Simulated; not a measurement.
# Al4Lu2Ge4, a composed functional: a self-consistent calculation at fixed positions

Program: an electronic-structure code (development build), plane waves with its own PAW datasets. The cell is a crystal's, with a point defect. It was generated, and needn't be a real material.

## Input

Lengths are in Å, energies in eV and positions fractional. Keys for the starting density, mixing and convergence are left out.

```yaml
crystal:
  lattice:
    - [6.410982, 3.618159, -0.099522]
    - [-2.146177, 3.634063, -0.107212]
    - [4.284694, -0.201279, 6.55863]
  atoms:
    - { symbol: Al, position: [0.33564, 0.328639, 0.648211] }
    - { symbol: Al, position: [0.856815, 0.814448, 0.63216] }
    - { symbol: Al, position: [0.15631, 0.181169, 0.36373] }
    - { symbol: Al, position: [0.653713, 0.700204, 0.358382] }
    - { symbol: Lu, position: [0.997661, 0.995891, 0.999926] }
    - { symbol: Ge, position: [0.503906, 0.50105, 0.001017] }
    - { symbol: Ge, position: [0.040192, 0.639456, 0.256033] }
    - { symbol: Ge, position: [0.540657, 0.12995, 0.252231] }
    - { symbol: Lu, position: [0.4551, 0.876178, 0.741572] }
    - { symbol: Ge, position: [0.964992, 0.369541, 0.739428] }
kpoints:
  mp_grid: { grid: [3, 5, 3], shift: [0.5, 0.0, 0.5] }
magnetization:
  spin_polarized: false
scf:
  occupations: { method: fermi_dirac }
  lower_state_search: "off"
hamiltonian:
  pseudopotentials: { kind: paw }
  xc:
    exchange: { pbe: { weight: 1.0, kappa: 0.891, mu: 0.2659 } }
    correlation: lda
basis:
  ecutwfc: 420
```

## Result

- Free energy: -49405.0012 eV per cell, -4940.5001 eV per atom (its zero depends on the PAW datasets)
- Energy extrapolated to zero smearing: -49404.9196 eV per cell
- Valence electrons: 118
- k-points at the start of the run: 23
- Spin: not polarised

Electrons near each atom are the smooth valence density's integral over a sphere (radii in Å: Al 1.40, Lu 1.40, Ge 1.40). The spheres may overlap, only waves up to 11 Å⁻¹ are summed, and the values aren't ionic charges.

| Atom | Electrons |
|---|---|
| Al 1 | 2.44 |
| Al 2 | 2.28 |
| Al 3 | 2.21 |
| Al 4 | 2.30 |
| Lu 5 | 22.90 |
| Ge 6 | 12.72 |
| Ge 7 | 13.25 |
| Ge 8 | 13.12 |
| Lu 9 | 23.39 |
| Ge 10 | 13.28 |

Long-wave Fourier components of the smooth valence density, as its integral over the cell times exp(-iG·r), in electrons:

| h k l | d, Å | Re | Im |
|---|---|---|---|
| 0 0 1 | 6.546 | 27.1 | 10.0 |
| 1 0 0 | 6.493 | 0.70 | -3.05 |
| 1 0 1 | 6.338 | 13.5 | -8.23 |
| 0 1 -1 | 4.075 | 13.7 | -5.89 |
| 0 1 0 | 3.953 | 15.5 | 6.89 |
| 1 0 -1 | 3.801 | 5.17 | 8.61 |
| 1 0 2 | 3.708 | 16.1 | 4.84 |
| 1 -1 1 | 3.691 | 2.45 | -8.90 |
| 2 0 1 | 3.679 | 0.46 | 6.41 |
| 1 1 0 | 3.625 | 2.96 | -6.12 |
| 0 0 2 | 3.273 | -21.0 | -2.42 |
| 1 -1 2 | 3.259 | 70.4 | -1.44 |
| 1 1 -1 | 3.253 | -10.7 | 6.12 |
| 2 0 0 | 3.247 | 69.4 | 4.08 |

This state isn't known to be the ground state.
